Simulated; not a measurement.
# Mg2Ba2Si2, a composed functional: a self-consistent calculation at fixed positions

Program: an electronic-structure code (development build), plane waves with its own PAW datasets. The cell is a crystal's, with a point defect. It was generated, and needn't be a real material.

## Input

Lengths are in Å, energies in eV and positions fractional. Keys for the starting density, mixing and convergence are left out.

```yaml
crystal:
  lattice:
    - [4.485256, -0.009301, -0.049494]
    - [-0.009301, 4.472608, -0.006032]
    - [-0.084493, -0.010297, 7.706571]
  atoms:
    - { symbol: Mg, position: [0.070844, 0.023468, 0.995043] }
    - { symbol: Ba, position: [0.520565, 0.453635, 0.007592] }
    - { symbol: Ba, position: [0.465109, 0.022337, 0.646821] }
    - { symbol: Mg, position: [0.002234, 0.478209, 0.346737] }
    - { symbol: Si, position: [0.520385, 0.966625, 0.235075] }
    - { symbol: Si, position: [0.021824, 0.560729, 0.778031] }
kpoints:
  mp_grid: { grid: [4, 4, 3], shift: [0.0, 0.0, 0.0] }
magnetization:
  spin_polarized: false
scf:
  occupations: { method: cold, width: 0.0134 }
  lower_state_search: "off"
hamiltonian:
  pseudopotentials: { kind: paw }
  xc:
    exchange: { pbe: { weight: 1.0, kappa: 0.529, mu: 0.2774 } }
    correlation: { pbe: { weight: 1.0, beta: 0.0813 } }
basis:
  ecutwfc: 420
```

## Result

- Free energy: -17101.6856 eV per cell, -2850.2809 eV per atom (its zero depends on the PAW datasets)
- Energy extrapolated to zero smearing: -17101.6856 eV per cell
- Valence electrons: 48
- k-points at the start of the run: 26
- Spin: not polarised

Electrons near each atom are the smooth valence density's integral over a sphere (radii in Å: Mg 1.40, Ba 1.40, Si 1.40). The spheres may overlap, only waves up to 11 Å⁻¹ are summed, and the values aren't ionic charges.

| Atom | Electrons |
|---|---|
| Mg 1 | 9.11 |
| Ba 2 | 7.70 |
| Ba 3 | 7.44 |
| Mg 4 | 8.72 |
| Si 5 | 3.21 |
| Si 6 | 3.31 |

Long-wave Fourier components of the smooth valence density, as the integral over the cell of the density times exp(-iG·r), in electrons:

| h k l | d, Å | Re | Im |
|---|---|---|---|
| 0 0 1 | 7.705 | 8.27 | -1.16 |
| 1 0 0 | 4.484 | 3.92 | -4.24 |
| 0 1 0 | 4.473 | 0.17 | -3.45 |
| 1 0 -1 | 3.913 | -0.74 | 3.91 |
| 0 1 -1 | 3.873 | 4.95 | -8.42 |
| 0 1 1 | 3.864 | 3.57 | 5.61 |
| 0 0 2 | 3.853 | 4.99 | 2.88 |
| 1 0 1 | 3.839 | 2.22 | -8.02 |
| 1 -1 0 | 3.173 | -2.73 | -3.79 |
| 1 1 0 | 3.160 | -3.54 | -4.08 |
| 1 0 -2 | 2.955 | 1.76 | -13.4 |
| 1 -1 -1 | 2.949 | 12.9 | -6.55 |
| 1 1 -1 | 2.942 | 15.7 | -5.94 |
| 0 1 -2 | 2.923 | 4.95 | 7.40 |

This state isn't known to be the ground state.
